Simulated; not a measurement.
# RuSr8Zn, a composed functional: a self-consistent calculation at fixed positions

Program: an electronic-structure code (development build), plane waves with its own PAW datasets. The cell is disordered. It was generated, and needn't be a real material.

## Input

Lengths are in Å, energies in eV and positions fractional. Keys for the starting density, mixing and convergence are left out.

```yaml
crystal:
  lattice:
    - [6.543212, 1.847026, -1.461533]
    - [0.599097, 5.9361, 1.044843]
    - [0.061469, 0.179743, 7.475708]
  atoms:
    - { symbol: Ru, position: [0.575028, 0.025102, 0.869015] }
    - { symbol: Sr, position: [0.239701, 0.429795, 0.594344] }
    - { symbol: Sr, position: [0.646499, 0.082124, 0.496387] }
    - { symbol: Sr, position: [0.609651, 0.611116, 0.715145] }
    - { symbol: Sr, position: [0.073235, 0.837928, 0.892036] }
    - { symbol: Sr, position: [0.864234, 0.778797, 0.234611] }
    - { symbol: Sr, position: [0.146485, 0.991072, 0.481835] }
    - { symbol: Sr, position: [0.276128, 0.155519, 0.105059] }
    - { symbol: Sr, position: [0.568074, 0.479717, 0.125636] }
    - { symbol: Zn, position: [0.845761, 0.406337, 0.498093] }
kpoints:
  mp_grid: { grid: [3, 3, 3], shift: [0.0, 0.5, 0.5] }
magnetization:
  spin_polarized: false
scf:
  occupations: { method: fermi_dirac }
  lower_state_search: "off"
hamiltonian:
  pseudopotentials: { kind: paw }
  xc: { exchange: r2scan, correlation: pbe }
basis:
  ecutwfc: 500
```

## Result

- Free energy: -37642.7936 eV per cell, -3764.2794 eV per atom (its zero depends on the PAW datasets)
- Energy extrapolated to zero smearing: -37642.6680 eV per cell
- Valence electrons: 108
- k-points at the start of the run: 14
- Spin: not polarised

Electrons near each atom are the smooth valence density's integral over a sphere (radii in Å: Ru 1.40, Sr 1.40, Zn 1.40). The spheres may overlap, only waves up to 11 Å⁻¹ are summed, and the values aren't ionic charges.

| Atom | Electrons |
|---|---|
| Ru 1 | 15.11 |
| Sr 2 | 8.30 |
| Sr 3 | 8.33 |
| Sr 4 | 8.24 |
| Sr 5 | 8.15 |
| Sr 6 | 8.28 |
| Sr 7 | 8.31 |
| Sr 8 | 8.15 |
| Sr 9 | 8.18 |
| Zn 10 | 11.53 |

Long-wave Fourier components of the smooth valence density, as its integral over the cell times exp(-iG·r), in electrons:

| h k l | d, Å | Re | Im |
|---|---|---|---|
| 0 0 1 | 7.043 | -6.91 | 8.19 |
| 1 0 0 | 6.336 | -8.39 | 10.6 |
| 1 0 -1 | 5.537 | -13.6 | 4.95 |
| 0 1 0 | 5.517 | 8.26 | -3.13 |
| 1 1 0 | 5.227 | -7.61 | 2.70 |
| 0 1 1 | 5.085 | 9.80 | 12.8 |
| 1 1 1 | 4.269 | -7.03 | 7.97 |
| 1 0 1 | 4.169 | -12.8 | -13.7 |
| 1 1 -1 | 4.130 | -0.96 | 11.7 |
| 0 1 -1 | 3.853 | 13.3 | 4.36 |
| 1 -1 -1 | 3.719 | 17.9 | 6.01 |
| 1 -1 0 | 3.559 | 0.15 | -11.9 |
| 0 0 2 | 3.522 | 13.1 | -0.96 |
| 1 0 -2 | 3.522 | 14.8 | -5.44 |

This state isn't known to be the ground state.
